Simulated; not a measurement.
# B5H9, a composed functional: a self-consistent calculation at fixed positions

Program: an electronic-structure code (development build), plane waves with its own PAW datasets. The cell matches entry 2310830 of the Crystallography Open Database, at 1.006 times its volume per atom.

## Input

Lengths are in Å, energies in eV and positions fractional. Keys for the starting density, mixing and convergence are left out.

```yaml
crystal:
  lattice:
    - [0.0, 0.0, 5.39009]
    - [3.586714, -3.586714, 2.695045]
    - [3.586714, 3.586714, -2.695045]
  atoms:
    - { symbol: B, position: [0.202, 0.0, 0.0] }
    - { symbol: H, position: [0.092, 0.328, 0.328] }
    - { symbol: H, position: [0.42, 0.672, 0.328] }
    - { symbol: H, position: [0.092, 0.672, 0.672] }
    - { symbol: H, position: [0.764, 0.328, 0.672] }
    - { symbol: H, position: [0.427, 0.0, 0.0] }
    - { symbol: B, position: [0.0, 0.175, 0.175] }
    - { symbol: B, position: [0.175, 0.825, 0.175] }
    - { symbol: B, position: [0.0, 0.825, 0.825] }
    - { symbol: B, position: [0.825, 0.175, 0.825] }
    - { symbol: H, position: [0.971, 0.0, 0.272] }
    - { symbol: H, position: [0.971, 0.728, 0.0] }
    - { symbol: H, position: [0.699, 0.0, 0.728] }
    - { symbol: H, position: [0.699, 0.272, 0.0] }
kpoints:
  mp_grid: { grid: [4, 4, 4], shift: [0.0, 0.5, 0.5] }
magnetization:
  spin_polarized: false
scf:
  occupations: { method: fermi_dirac, width: 0.0941 }
  lower_state_search: "off"
hamiltonian:
  pseudopotentials: { kind: paw }
  xc: { exchange: r2scan, correlation: pbe }
basis:
  ecutwfc: 500
```

## Result

- Free energy: -927.7729 eV per cell, -66.2695 eV per atom (its zero depends on the PAW datasets)
- Energy extrapolated to zero smearing: -927.7729 eV per cell
- Valence electrons: 24
- k-points at the start of the run: 11
- Spin: not polarised

Electrons near each atom are the smooth valence density's integral over a sphere (radii in Å: B 1.15, H 0.66). The spheres may overlap, only waves up to 11 Å⁻¹ are summed, and the values aren't ionic charges.

| Atom | Electrons |
|---|---|
| B 1 | 3.89 |
| H 2 | 0.77 |
| H 3 | 0.77 |
| H 4 | 0.77 |
| H 5 | 0.77 |
| H 6 | 0.77 |
| B 7 | 3.67 |
| B 8 | 3.67 |
| B 9 | 3.67 |
| B 10 | 3.67 |
| H 11 | 0.77 |
| H 12 | 0.77 |
| H 13 | 0.77 |
| H 14 | 0.77 |

Long-wave Fourier components of the smooth valence density, as its integral over the cell times exp(-iG·r), in electrons:

| h k l | d, Å | Re | Im |
|---|---|---|---|
| 0 0 1 | 5.072 | 7.10 | 0.00 |
| 0 1 0 | 5.072 | 7.10 | 0.00 |
| 1 0 0 | 4.309 | 7.61 | -1.28 |
| 1 0 -1 | 4.309 | 7.61 | -1.28 |
| 1 1 0 | 4.309 | 7.61 | -1.28 |
| 1 1 -1 | 4.309 | 7.61 | -1.28 |
| 0 1 1 | 3.587 | 4.42 | 0.00 |
| 0 1 -1 | 3.587 | 4.42 | 0.00 |
| 1 0 1 | 2.757 | -1.75 | -0.96 |
| 1 0 -2 | 2.757 | -1.75 | -0.96 |
| 1 1 1 | 2.757 | -1.75 | -0.96 |
| 1 1 -2 | 2.757 | -1.75 | -0.96 |
| 1 2 0 | 2.757 | -1.75 | -0.96 |
| 1 2 -1 | 2.757 | -1.75 | -0.96 |

This state isn't known to be the ground state.
